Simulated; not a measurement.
# Hg2In4S8, r2SCAN: a self-consistent calculation at fixed positions

Program: an electronic-structure code (development build), plane waves with its own PAW datasets. The cell is disordered. It was generated, and needn't be a real material.

## Input

Lengths are in Å, energies in eV and positions fractional. Keys for the starting density, mixing and convergence are left out.

```yaml
crystal:
  lattice:
    - [7.078588, 0.511386, -0.479765]
    - [-0.097804, 7.012175, 0.017658]
    - [1.715916, 0.212362, 6.666546]
  atoms:
    - { symbol: Hg, position: [0.123173, 0.379655, 0.11722] }
    - { symbol: Hg, position: [0.483944, 0.576746, 0.818486] }
    - { symbol: In, position: [0.108194, 0.479932, 0.668388] }
    - { symbol: In, position: [0.363841, 0.668556, 0.290749] }
    - { symbol: In, position: [0.358662, 0.999072, 0.945958] }
    - { symbol: In, position: [0.208332, 0.058409, 0.508524] }
    - { symbol: S, position: [0.770823, 0.590611, 0.066367] }
    - { symbol: S, position: [0.607962, 0.978985, 0.308902] }
    - { symbol: S, position: [0.861993, 0.210696, 0.910334] }
    - { symbol: S, position: [0.981971, 0.996499, 0.201813] }
    - { symbol: S, position: [0.988197, 0.848763, 0.845366] }
    - { symbol: S, position: [0.524949, 0.305073, 0.13225] }
    - { symbol: S, position: [0.790886, 0.458372, 0.435279] }
    - { symbol: S, position: [0.717879, 0.007476, 0.655035] }
kpoints:
  mp_grid: { grid: [3, 3, 3], shift: [0.5, 0.0, 0.5] }
magnetization:
  spin_polarized: false
scf:
  occupations: { method: fermi_dirac }
  lower_state_search: "off"
hamiltonian:
  pseudopotentials: { kind: paw }
  xc: r2scan
basis:
  ecutwfc: 500
```

## Result

- Free energy: -57343.1323 eV per cell, -4095.9380 eV per atom (its zero depends on the PAW datasets)
- Energy extrapolated to zero smearing: -57342.9716 eV per cell
- Valence electrons: 140
- k-points at the start of the run: 14
- Spin: not polarised

Electrons near each atom are the smooth valence density's integral over a sphere (radii in Å: Hg 1.40, In 1.40, S 1.32). The spheres may overlap, only waves up to 11 Å⁻¹ are summed, and the values aren't ionic charges.

| Atom | Electrons |
|---|---|
| Hg 1 | 18.52 |
| Hg 2 | 18.50 |
| In 3 | 11.25 |
| In 4 | 11.28 |
| In 5 | 11.25 |
| In 6 | 11.26 |
| S 7 | 5.01 |
| S 8 | 5.02 |
| S 9 | 5.03 |
| S 10 | 5.06 |
| S 11 | 5.05 |
| S 12 | 5.08 |
| S 13 | 4.98 |
| S 14 | 4.94 |

Long-wave Fourier components of the smooth valence density, as the integral over the cell of the density times exp(-iG·r), in electrons:

| h k l | d, Å | Re | Im |
|---|---|---|---|
| 0 1 0 | 7.000 | -15.6 | -3.15 |
| 1 0 0 | 6.981 | -2.49 | -26.2 |
| 0 0 1 | 6.767 | 19.0 | 1.25 |
| 1 0 1 | 5.377 | -8.33 | -7.24 |
| 1 1 0 | 5.080 | -1.88 | -15.7 |
| 0 1 1 | 4.913 | -16.5 | -7.28 |
| 0 1 -1 | 4.819 | -2.35 | -1.22 |
| 1 -1 0 | 4.816 | 3.13 | 22.1 |
| 1 0 -1 | 4.466 | -1.06 | 3.99 |
| 1 1 1 | 4.386 | -3.41 | 6.78 |
| 1 -1 1 | 4.152 | 6.74 | 11.7 |
| 1 1 -1 | 3.802 | -2.34 | -7.96 |
| 1 -1 -1 | 3.729 | 0.12 | -0.49 |
| 0 2 0 | 3.500 | 34.4 | -5.25 |

This state isn't known to be the ground state.
